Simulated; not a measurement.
# Co2SmB2, a composed functional: a self-consistent calculation at fixed positions

Program: an electronic-structure code (development build), plane waves with its own PAW datasets. The cell is a slab in vacuum. It was generated, and needn't be a real material.

## Input

Lengths are in Å, energies in eV and positions fractional. Keys for the starting density, mixing and convergence are left out.

```yaml
crystal:
  lattice:
    - [5.287749, 0.0, 0.0]
    - [1.131666, 3.321119, 0.0]
    - [0.0, 0.0, 19.2662956]
  atoms:
    - { symbol: Co, position: [0.535312, 0.731735, 0.47782674] }
    - { symbol: Co, position: [0.711337, 0.147638, 0.55881503] }
    - { symbol: Sm, position: [0.050447, 0.991949, 0.44118497] }
    - { symbol: B, position: [0.358842, 0.349329, 0.49837319] }
    - { symbol: B, position: [0.941681, 0.536106, 0.54357766] }
kpoints:
  mp_grid: { grid: [4, 5, 1], shift: [0.0, 0.0, 0.0] }
magnetization:
  spin_polarized: false
scf:
  occupations: { method: fermi_dirac, width: 0.0417 }
  lower_state_search: "off"
hamiltonian:
  pseudopotentials: { kind: paw }
  xc:
    exchange: { pbe: { weight: 1.0, kappa: 1.139, mu: 0.2776 } }
    correlation: pbe
efield:
  axis: 3
  dipole_correction: true
basis:
  ecutwfc: 420
```

## Result

- Free energy: -18932.1296 eV per cell, -3786.4259 eV per atom (its zero depends on the PAW datasets)
- Energy extrapolated to zero smearing: -18932.0799 eV per cell
- Valence electrons: 56
- k-points at the start of the run: 11
- Spin: not polarised

Electrons near each atom are the smooth valence density's integral over a sphere (radii in Å: Co 1.39, Sm 1.40, B 1.15). The spheres may overlap, only waves up to 11 Å⁻¹ are summed, and the values aren't ionic charges.

| Atom | Electrons |
|---|---|
| Co 1 | 16.98 |
| Co 2 | 16.68 |
| Sm 3 | 13.90 |
| B 4 | 2.87 |
| B 5 | 2.53 |

Long-wave Fourier components of the smooth valence density, as its integral over the cell times exp(-iG·r), in electrons:

| h k l | d, Å | Re | Im |
|---|---|---|---|
| 0 0 1 | 19.266 | -52.8 | -1.10 |
| 0 0 2 | 9.633 | 44.2 | 2.02 |
| 0 0 3 | 6.422 | -32.0 | -2.73 |
| 1 0 0 | 5.005 | -6.06 | 13.1 |
| 1 0 1 | 4.844 | 0.21 | -14.9 |
| 1 0 -1 | 4.844 | 12.8 | -9.57 |
| 0 0 4 | 4.817 | 18.7 | 3.40 |
| 1 0 2 | 4.441 | 3.67 | 14.4 |
| 1 0 -2 | 4.441 | -19.3 | 5.28 |
| 1 0 3 | 3.948 | -5.15 | -11.6 |
| 1 0 -3 | 3.948 | 24.0 | -1.23 |
| 0 0 5 | 3.853 | -6.45 | -4.21 |
| 1 0 4 | 3.471 | 4.36 | 6.67 |
| 1 0 -4 | 3.471 | -26.0 | -1.77 |

This state isn't known to be the ground state.
